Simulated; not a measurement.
# NCH3, PBE: a self-consistent calculation at fixed positions

Program: an electronic-structure code (development build), plane waves with its own PAW datasets. The system is an isolated atom, molecule or cluster in a periodic box.

## Input

Lengths are in Å, energies in eV and positions fractional. Keys for the starting density, mixing and convergence are left out.

```yaml
crystal:
  lattice:
    - [9.205825, 0.0, 0.0]
    - [0.0, 7.890458, 0.0]
    - [0.0, 0.0, 10.075467]
  atoms:
    - { symbol: "N", position: [0.389240306, 0.460440367, 0.529941099] }
    - { symbol: C, position: [0.491551512, 0.514378471, 0.464123968] }
    - { symbol: H, position: [0.391176939, 0.454128045, 0.644356126] }
    - { symbol: H, position: [0.610759694, 0.545871955, 0.524287777] }
    - { symbol: H, position: [0.489226343, 0.518805248, 0.355643874] }
kpoints:
  mp_grid: { grid: [1, 1, 1], shift: [0.0, 0.0, 0.0] }
magnetization:
  spin_polarized: false
scf:
  occupations: { method: gaussian, width: 0.0266 }
  lower_state_search: "off"
hamiltonian:
  pseudopotentials: { kind: paw }
  xc: pbe
basis:
  ecutwfc: 420
```

## Result

- Free energy: -681.4505 eV per cell, -136.2901 eV per atom (its zero depends on the PAW datasets)
- Energy extrapolated to zero smearing: -681.4505 eV per cell
- Valence electrons: 12
- k-points at the start of the run: 1
- Spin: not polarised

Electrons near each atom are the smooth valence density's integral over a sphere (radii in Å: N 1.02, C 1.06, H 0.66). The spheres may overlap, only waves up to 11 Å⁻¹ are summed, and the values aren't ionic charges.

| Atom | Electrons |
|---|---|
| N 1 | 5.33 |
| C 2 | 4.72 |
| H 3 | 0.74 |
| H 4 | 0.70 |
| H 5 | 0.86 |

Long-wave Fourier components of the smooth valence density, as its integral over the cell times exp(-iG·r), in electrons:

| h k l | d, Å | Re | Im |
|---|---|---|---|
| 0 0 1 | 10.075 | -10.7 | 0.15 |
| 1 0 0 | 9.206 | -9.72 | -3.42 |
| 0 1 0 | 7.891 | -10.9 | -0.77 |
| 1 0 1 | 6.796 | 9.38 | 3.25 |
| 1 0 -1 | 6.796 | 7.85 | 2.84 |
| 0 1 1 | 6.212 | 10.2 | 0.59 |
| 0 1 -1 | 6.212 | 9.21 | 0.79 |
| 1 1 0 | 5.991 | 7.80 | 3.54 |
| 1 -1 0 | 5.991 | 9.90 | 2.65 |
| 1 1 1 | 5.149 | -7.98 | -3.63 |
| 1 1 -1 | 5.149 | -5.82 | -2.69 |
| 1 -1 1 | 5.149 | -9.11 | -2.32 |
| 1 -1 -1 | 5.149 | -8.50 | -2.38 |
| 0 0 2 | 5.038 | 7.63 | -0.36 |

This state isn't known to be the ground state.
